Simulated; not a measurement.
# Yb8Ni8Sn8, revPBE: a self-consistent calculation at fixed positions

Program: an electronic-structure code (development build), plane waves with its own PAW datasets. The cell is disordered. It was generated, and needn't be a real material.

## Input

Lengths are in Å, energies in eV and positions fractional. Keys for the starting density, mixing and convergence are left out.

```yaml
crystal:
  lattice:
    - [10.718333, 1.012174, -0.695645]
    - [0.642787, 6.513514, 0.189016]
    - [-0.924078, 1.26888, 7.494059]
  atoms:
    - { symbol: Yb, position: [0.292716, 0.98602, 0.651531] }
    - { symbol: Yb, position: [0.306412, 0.475843, 0.837244] }
    - { symbol: Yb, position: [0.164215, 0.618359, 0.140222] }
    - { symbol: Yb, position: [0.748133, 0.32336, 0.980202] }
    - { symbol: Yb, position: [0.818859, 0.709173, 0.720815] }
    - { symbol: Yb, position: [0.760062, 0.824982, 0.094447] }
    - { symbol: Yb, position: [0.392161, 0.590463, 0.46503] }
    - { symbol: Yb, position: [0.562188, 0.13175, 0.712992] }
    - { symbol: Ni, position: [0.816056, 0.159819, 0.68076] }
    - { symbol: Ni, position: [0.477065, 0.103812, 0.042644] }
    - { symbol: Ni, position: [0.868803, 0.424736, 0.335021] }
    - { symbol: Ni, position: [0.432998, 0.205698, 0.346095] }
    - { symbol: Ni, position: [0.087551, 0.896766, 0.36582] }
    - { symbol: Ni, position: [0.14036, 0.494599, 0.504411] }
    - { symbol: Ni, position: [0.679416, 0.470498, 0.472325] }
    - { symbol: Ni, position: [0.531611, 0.418997, 0.135467] }
    - { symbol: Sn, position: [0.381398, 0.782024, 0.043563] }
    - { symbol: Sn, position: [0.541537, 0.682747, 0.782558] }
    - { symbol: Sn, position: [0.070036, 0.809001, 0.708774] }
    - { symbol: Sn, position: [0.242057, 0.136239, 0.085301] }
    - { symbol: Sn, position: [0.718309, 0.100411, 0.37557] }
    - { symbol: Sn, position: [0.013025, 0.309042, 0.127308] }
    - { symbol: Sn, position: [0.986677, 0.008062, 0.956958] }
    - { symbol: Sn, position: [0.562074, 0.844969, 0.338922] }
kpoints:
  mp_grid: { grid: [2, 3, 3], shift: [0.5, 0.0, 0.5] }
magnetization:
  spin_polarized: false
scf:
  occupations: { method: gaussian, width: 0.0142 }
  lower_state_search: "off"
hamiltonian:
  pseudopotentials: { kind: paw }
  xc: revpbe
basis:
  ecutwfc: 420
```

## Result

- Free energy: -205413.4548 eV per cell, -8558.8940 eV per atom (its zero depends on the PAW datasets)
- Energy extrapolated to zero smearing: -205413.4533 eV per cell
- Valence electrons: 448
- k-points at the start of the run: 9
- Spin: not polarised

Electrons near each atom are the smooth valence density's integral over a sphere (radii in Å: Yb 1.40, Ni 1.38, Sn 1.40). The spheres may overlap, only waves up to 11 Å⁻¹ are summed, and the values aren't ionic charges.

| Atom | Electrons |
|---|---|
| Yb 1 | 22.13 |
| Yb 2 | 22.25 |
| Yb 3 | 22.23 |
| Yb 4 | 22.23 |
| Yb 5 | 22.09 |
| Yb 6 | 22.12 |
| Yb 7 | 22.22 |
| Yb 8 | 22.17 |
| Ni 9 | 17.69 |
| Ni 10 | 17.85 |
| Ni 11 | 17.38 |
| Ni 12 | 17.58 |
| Ni 13 | 17.34 |
| Ni 14 | 17.29 |
| Ni 15 | 17.61 |
| Ni 16 | 17.60 |
| Sn 17 | 12.67 |
| Sn 18 | 12.51 |
| Sn 19 | 12.48 |
| Sn 20 | 12.49 |
| Sn 21 | 12.47 |
| Sn 22 | 12.57 |
| Sn 23 | 12.61 |
| Sn 24 | 12.62 |

Long-wave Fourier components of the smooth valence density, as its integral over the cell times exp(-iG·r), in electrons:

| h k l | d, Å | Re | Im |
|---|---|---|---|
| 1 0 0 | 10.360 | -42.1 | 7.12 |
| 0 0 1 | 7.364 | 6.75 | -7.63 |
| 1 0 -1 | 6.699 | 8.23 | 8.48 |
| 0 1 0 | 6.272 | -13.2 | -4.08 |
| 1 1 0 | 6.001 | 26.5 | 33.6 |
| 1 0 1 | 5.485 | -6.10 | 1.24 |
| 0 1 1 | 5.397 | 0.95 | 10.0 |
| 2 0 0 | 5.180 | -28.6 | 8.25 |
| 1 -1 0 | 4.897 | -29.8 | -19.0 |
| 1 1 1 | 4.870 | -18.9 | 13.8 |
| 2 0 -1 | 4.727 | 25.8 | 38.7 |
| 1 -1 -1 | 4.707 | 11.8 | 1.11 |
| 2 1 0 | 4.529 | 37.4 | -12.8 |
| 1 1 -1 | 4.461 | -0.07 | 1.11 |

This state isn't known to be the ground state.
